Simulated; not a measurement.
# IrSbMn, PBEsol: a self-consistent calculation at fixed positions

Program: an electronic-structure code (development build), plane waves with its own PAW datasets. The cell is a known structure type with other elements put in, at an estimated volume. It was generated, and needn't be a real material.

## Input

Lengths are in Å, energies in eV and positions fractional. Keys for the starting density, mixing and convergence are left out.

```yaml
crystal:
  lattice:
    - [0.0, 3.114064, 3.114064]
    - [3.114064, 0.0, 3.114064]
    - [3.114064, 3.114064, 0.0]
  atoms:
    - { symbol: Ir, position: [0.25, 0.25, 0.25], spin: 4.0, spin_axis: [1.0, 0.0, 0.0] }
    - { symbol: Sb, position: [0.0, 0.0, 0.0], spin: 0.6, spin_axis: [1.0, 0.0, 0.0] }
    - { symbol: Mn, position: [0.5, 0.5, 0.5], spin: 0.24, spin_axis: [-0.5, 0.86602, 0.0] }
kpoints:
  mp_grid: { grid: [5, 5, 5], shift: [0.0, 0.0, 0.0] }
magnetization:
  noncollinear: true
  spin_orbit: false
scf:
  occupations: { method: fermi_dirac }
hamiltonian:
  pseudopotentials: { kind: paw }
  xc: pbesol
basis:
  ecutwfc: 420
```

## Result

- Free energy: -22076.0107 eV per cell, -7358.6702 eV per atom (its zero depends on the PAW datasets)
- Valence electrons: 47
- Spin: spinor wavefunctions
- Total spin moment of the cell: about (2.5, 2.3, 0.0) μB

Electrons near each atom are the smooth valence density's integral over a sphere (radii in Å: Ir 1.40, Sb 1.40, Mn 1.40). The spheres may overlap, only waves up to 11 Å⁻¹ are summed, and the values aren't ionic charges. The spin moments are the program's own, under a smooth weight round each atom that overlaps its neighbours', so an atom can show some of a neighbour's spin and they needn't add up to the total.

| Atom | Electrons | Spin moment (x, y, z), μB |
|---|---|---|
| Ir 1 | 16.08 | -0.05, -0.05, 0.00 |
| Sb 2 | 13.21 | -0.04, -0.04, 0.00 |
| Mn 3 | 14.17 | 2.47, 2.25, 0.00 |

Long-wave Fourier components of the smooth valence density, as its integral over the cell times exp(-iG·r), in electrons:

| h k l | d, Å | Re | Im |
|---|---|---|---|
| 0 0 1 | 3.596 | -1.29 | -11.6 |
| 0 1 0 | 3.596 | -1.29 | -11.6 |
| 1 0 0 | 3.596 | -1.29 | -11.6 |
| 1 1 1 | 3.596 | -1.29 | 11.6 |
| 0 1 1 | 3.114 | 9.34 | 0.00 |
| 1 0 1 | 3.114 | 9.34 | 0.00 |
| 1 1 0 | 3.114 | 9.34 | 0.00 |
| 0 1 -1 | 2.202 | 21.4 | 0.00 |
| 1 0 -1 | 2.202 | 21.4 | 0.00 |
| 1 1 2 | 2.202 | 21.4 | 0.00 |
| 1 2 1 | 2.202 | 21.4 | 0.00 |
| 1 -1 0 | 2.202 | 21.4 | 0.00 |
| 2 1 1 | 2.202 | 21.4 | 0.00 |
| 0 1 2 | 1.878 | -1.63 | 4.92 |

This state isn't known to be the ground state.
